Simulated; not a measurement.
# GdB6, r2SCAN: a self-consistent calculation at fixed positions

Program: an electronic-structure code (development build), plane waves with its own PAW datasets. The cell matches entry 1009053 of the Crystallography Open Database, at 1.025 times its volume per atom.

## Input

Lengths are in Å, energies in eV and positions fractional. Keys for the starting density, mixing and convergence are left out.

```yaml
crystal:
  lattice:
    - [4.14595802, 0.0, 0.0]
    - [0.0, 4.14595802, 0.0]
    - [0.0, 0.0, 4.14595802]
  atoms:
    - { symbol: Gd, position: [0.0, 0.0, 0.0] }
    - { symbol: B, position: [0.207, 0.5, 0.5] }
    - { symbol: B, position: [0.5, 0.207, 0.5] }
    - { symbol: B, position: [0.793, 0.5, 0.5] }
    - { symbol: B, position: [0.5, 0.793, 0.5] }
    - { symbol: B, position: [0.5, 0.5, 0.207] }
    - { symbol: B, position: [0.5, 0.5, 0.793] }
kpoints:
  mp_grid: { grid: [4, 4, 4], shift: [0.5, 0.5, 0.5] }
magnetization:
  spin_polarized: true
scf:
  occupations: { method: fermi_dirac }
hamiltonian:
  pseudopotentials: { kind: paw }
  xc: r2scan
basis:
  ecutwfc: 500
```

## Result

- Free energy: -10288.8480 eV per cell, -1469.8354 eV per atom (its zero depends on the PAW datasets)
- Energy extrapolated to zero smearing: -10288.8131 eV per cell
- Valence electrons: 36
- k-points at the start of the run: 4
- Spin: collinear
- Total spin moment of the cell: about 6.8 μB

Electrons near each atom are the smooth valence density's integral over a sphere (radii in Å: Gd 1.40, B 1.15). The spheres may overlap, only waves up to 11 Å⁻¹ are summed, and the values aren't ionic charges. The spin moments are the program's own, from other spheres that don't overlap.

| Atom | Electrons | Spin moment, μB |
|---|---|---|
| Gd 1 | 15.58 | 6.86 |
| B 2 | 3.67 | -0.01 |
| B 3 | 3.67 | -0.01 |
| B 4 | 3.67 | -0.01 |
| B 5 | 3.67 | -0.01 |
| B 6 | 3.67 | -0.01 |
| B 7 | 3.67 | -0.01 |

Long-wave Fourier components of the smooth valence density, as its integral over the cell times exp(-iG·r), in electrons:

| h k l | d, Å | Re | Im |
|---|---|---|---|
| 0 0 1 | 4.146 | 5.86 | 0.00 |
| 0 1 0 | 4.146 | 5.86 | 0.00 |
| 1 0 0 | 4.146 | 5.86 | 0.00 |
| 0 1 1 | 2.932 | 11.4 | 0.00 |
| 0 1 -1 | 2.932 | 11.4 | 0.00 |
| 1 0 1 | 2.932 | 11.4 | 0.00 |
| 1 0 -1 | 2.932 | 11.4 | 0.00 |
| 1 1 0 | 2.932 | 11.4 | 0.00 |
| 1 -1 0 | 2.932 | 11.4 | 0.00 |
| 1 1 1 | 2.394 | 9.87 | 0.00 |
| 1 1 -1 | 2.394 | 9.87 | 0.00 |
| 1 -1 1 | 2.394 | 9.87 | 0.00 |
| 1 -1 -1 | 2.394 | 9.87 | 0.00 |
| 0 0 2 | 2.073 | 8.32 | 0.00 |

This state isn't known to be the ground state.
